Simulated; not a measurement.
# RbNbO3, r2SCAN with spin-orbit coupling: a self-consistent calculation at fixed positions

Program: an electronic-structure code (development build), plane waves with its own PAW datasets. The cell matches entry 1568982 of the Crystallography Open Database, at 1.014 times its volume per atom.

## Input

Lengths are in Å, energies in eV and positions fractional. Keys for the starting density, mixing and convergence are left out.

```yaml
crystal:
  lattice:
    - [4.026788, 0.0, 0.0]
    - [0.0, 4.026788, 0.0]
    - [0.0, 0.0, 4.334627]
  atoms:
    - { symbol: Rb, position: [0.0, 0.0, 0.0] }
    - { symbol: Nb, position: [0.5, 0.5, 0.5251], spin: 1, spin_axis: [0.0, 0.0, 1.0] }
    - { symbol: O, position: [0.5, 0.5, 0.9509] }
    - { symbol: O, position: [0.5, 0.0, 0.4742] }
    - { symbol: O, position: [0.0, 0.5, 0.4742] }
kpoints:
  mp_grid: { grid: [5, 5, 4], shift: [0.5, 0.5, 0.0] }
magnetization:
  noncollinear: true
  spin_orbit: true
scf:
  occupations: { method: fermi_dirac }
hamiltonian:
  pseudopotentials: { kind: paw_fr }
  xc: r2scan
basis:
  ecutwfc: 500
```

## Result

- Free energy: -9543.5414 eV per cell, -1908.7083 eV per atom (its zero depends on the PAW datasets)
- Energy extrapolated to zero smearing: -9543.5414 eV per cell
- Valence electrons: 40
- k-points at the start of the run: 19
- Spin: spinor wavefunctions, with every site's spin moment under 0.01 μB

Electrons near each atom are the smooth valence density's integral over a sphere (radii in Å: Rb 1.40, Nb 1.40, O 0.95). The spheres may overlap, only waves up to 11 Å⁻¹ are summed, and the values aren't ionic charges.

| Atom | Electrons |
|---|---|
| Rb 1 | 7.56 |
| Nb 2 | 11.79 |
| O 3 | 5.74 |
| O 4 | 5.75 |
| O 5 | 5.75 |

Long-wave Fourier components of the smooth valence density, as the integral over the cell of the density times exp(-iG·r), in electrons:

| h k l | d, Å | Re | Im |
|---|---|---|---|
| 0 0 1 | 4.335 | -8.25 | 1.34 |
| 0 1 0 | 4.027 | -7.96 | 0.00 |
| 1 0 0 | 4.027 | -7.96 | 0.00 |
| 0 1 1 | 2.950 | 6.19 | -2.44 |
| 0 1 -1 | 2.950 | 6.19 | 2.44 |
| 1 0 1 | 2.950 | 6.19 | -2.44 |
| 1 0 -1 | 2.950 | 6.19 | 2.44 |
| 1 1 0 | 2.847 | 5.68 | 0.00 |
| 1 -1 0 | 2.847 | 5.68 | 0.00 |
| 1 1 1 | 2.380 | 8.92 | 3.18 |
| 1 1 -1 | 2.380 | 8.92 | -3.18 |
| 1 -1 1 | 2.380 | 8.92 | 3.18 |
| 1 -1 -1 | 2.380 | 8.92 | -3.18 |
| 0 0 2 | 2.167 | 15.6 | 2.84 |

This state isn't known to be the ground state.
